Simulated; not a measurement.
# Zr4O3Se4, r2SCAN: a self-consistent calculation at fixed positions

Program: an electronic-structure code (development build), plane waves with its own PAW datasets. The cell is a crystal's, with a point defect. It was generated, and needn't be a real material.

## Input

Lengths are in Å, energies in eV and positions fractional. Keys for the starting density, mixing and convergence are left out.

```yaml
crystal:
  lattice:
    - [5.913192, 3.0e-05, -0.000749]
    - [3.0e-05, 5.913836, -2.3e-05]
    - [-0.000749, -2.3e-05, 5.915049]
  atoms:
    - { symbol: Zr, position: [0.279795, 0.29194, 0.309828] }
    - { symbol: Zr, position: [0.175634, 0.708389, 0.83145] }
    - { symbol: Zr, position: [0.829089, 0.226909, 0.670384] }
    - { symbol: Zr, position: [0.701979, 0.845643, 0.164951] }
    - { symbol: O, position: [0.591032, 0.062467, 0.416148] }
    - { symbol: O, position: [0.419015, 0.547649, 0.059115] }
    - { symbol: O, position: [0.083248, 0.438065, 0.604182] }
    - { symbol: Se, position: [0.575507, 0.623564, 0.578854] }
    - { symbol: Se, position: [0.95291, 0.411278, 0.09723] }
    - { symbol: Se, position: [0.071277, 0.934562, 0.43775] }
    - { symbol: Se, position: [0.448319, 0.066705, 0.937953] }
kpoints:
  mp_grid: { grid: [3, 3, 3], shift: [0.5, 0.5, 0.5] }
magnetization:
  spin_polarized: false
scf:
  occupations: { method: fermi_dirac, width: 0.017 }
  lower_state_search: "off"
hamiltonian:
  pseudopotentials: { kind: paw }
  xc: r2scan
basis:
  ecutwfc: 500
```

## Result

- Free energy: -40412.4771 eV per cell, -3673.8616 eV per atom (its zero depends on the PAW datasets)
- Energy extrapolated to zero smearing: -40412.4771 eV per cell
- Valence electrons: 130
- k-points at the start of the run: 14
- Spin: not polarised

Electrons near each atom are the smooth valence density's integral over a sphere (radii in Å: Zr 1.40, O 0.95, Se 1.40). The spheres may overlap, only waves up to 11 Å⁻¹ are summed, and the values aren't ionic charges.

| Atom | Electrons |
|---|---|
| Zr 1 | 9.95 |
| Zr 2 | 9.91 |
| Zr 3 | 9.99 |
| Zr 4 | 9.99 |
| O 5 | 5.70 |
| O 6 | 5.63 |
| O 7 | 5.78 |
| Se 8 | 15.11 |
| Se 9 | 15.36 |
| Se 10 | 15.36 |
| Se 11 | 15.38 |

Long-wave Fourier components of the smooth valence density, as its integral over the cell times exp(-iG·r), in electrons:

| h k l | d, Å | Re | Im |
|---|---|---|---|
| 0 0 1 | 5.915 | -3.44 | -3.22 |
| 0 1 0 | 5.914 | 0.30 | -1.76 |
| 1 0 0 | 5.913 | -0.32 | -2.88 |
| 1 0 -1 | 4.182 | -6.75 | 1.67 |
| 0 1 -1 | 4.182 | 0.43 | -0.67 |
| 0 1 1 | 4.182 | -9.19 | -9.36 |
| 1 1 0 | 4.181 | -8.69 | -6.96 |
| 1 -1 0 | 4.181 | -7.06 | 7.43 |
| 1 0 1 | 4.181 | -6.38 | -8.94 |
| 1 1 -1 | 3.415 | -26.5 | -10.6 |
| 1 -1 -1 | 3.415 | -27.5 | 14.7 |
| 1 1 1 | 3.414 | -18.4 | 19.3 |
| 1 -1 1 | 3.414 | -24.0 | -15.2 |
| 0 0 2 | 2.958 | 18.8 | -8.40 |

This state isn't known to be the ground state.
